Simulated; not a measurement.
# B2Os3Lu, PBE: a self-consistent calculation at fixed positions

Program: an electronic-structure code (development build), plane waves with its own PAW datasets. The cell is strained, with displaced atoms. It was generated, and needn't be a real material.

## Input

Lengths are in Å, energies in eV and positions fractional. Keys for the starting density, mixing and convergence are left out.

```yaml
crystal:
  lattice:
    - [5.576294, -0.037397, 0.026657]
    - [-2.820534, 4.93819, 0.094765]
    - [0.014973, 0.070107, 2.978283]
  atoms:
    - { symbol: B, position: [0.323616, 0.664486, 0.961518] }
    - { symbol: B, position: [0.648135, 0.322419, 0.98677] }
    - { symbol: Os, position: [0.530984, 0.015836, 0.518312] }
    - { symbol: Os, position: [0.514401, 0.511591, 0.529723] }
    - { symbol: Os, position: [0.004997, 0.506567, 0.527372] }
    - { symbol: Lu, position: [0.00946, 0.027704, 0.986361] }
kpoints:
  mp_grid: { grid: [4, 4, 6], shift: [0.5, 0.5, 0.5] }
magnetization:
  spin_polarized: false
scf:
  occupations: { method: fermi_dirac }
  lower_state_search: "off"
hamiltonian:
  pseudopotentials: { kind: paw }
  xc: pbe
basis:
  ecutwfc: 420
```

## Result

- Free energy: -49199.2289 eV per cell, -8199.8715 eV per atom (its zero depends on the PAW datasets)
- Energy extrapolated to zero smearing: -49199.1726 eV per cell
- Valence electrons: 79
- k-points at the start of the run: 48
- Spin: not polarised

Electrons near each atom are the smooth valence density's integral over a sphere (radii in Å: B 1.15, Os 1.40, Lu 1.40). The spheres may overlap, only waves up to 11 Å⁻¹ are summed, and the values aren't ionic charges.

| Atom | Electrons |
|---|---|
| B 1 | 3.35 |
| B 2 | 3.42 |
| Os 3 | 15.17 |
| Os 4 | 15.15 |
| Os 5 | 15.17 |
| Lu 6 | 22.95 |

Long-wave Fourier components of the smooth valence density, as its integral over the cell times exp(-iG·r), in electrons:

| h k l | d, Å | Re | Im |
|---|---|---|---|
| 0 1 0 | 4.915 | 5.98 | -3.60 |
| 1 -1 0 | 4.878 | 6.14 | 3.20 |
| 1 0 0 | 4.822 | 6.38 | 1.75 |
| 0 0 1 | 2.976 | -6.89 | 6.27 |
| 1 -2 0 | 2.842 | 9.73 | 4.68 |
| 1 1 0 | 2.808 | 10.2 | -1.71 |
| 2 -1 0 | 2.788 | 9.98 | 0.00 |
| 0 1 1 | 2.599 | 21.9 | -3.63 |
| 1 0 1 | 2.568 | 21.7 | -2.73 |
| 1 -1 -1 | 2.556 | 22.1 | 0.81 |
| 1 -1 1 | 2.525 | 21.1 | 1.52 |
| 1 0 -1 | 2.498 | 21.1 | -2.98 |
| 0 1 -1 | 2.496 | 21.0 | -2.08 |
| 0 2 0 | 2.458 | 34.1 | -8.25 |

This state isn't known to be the ground state.
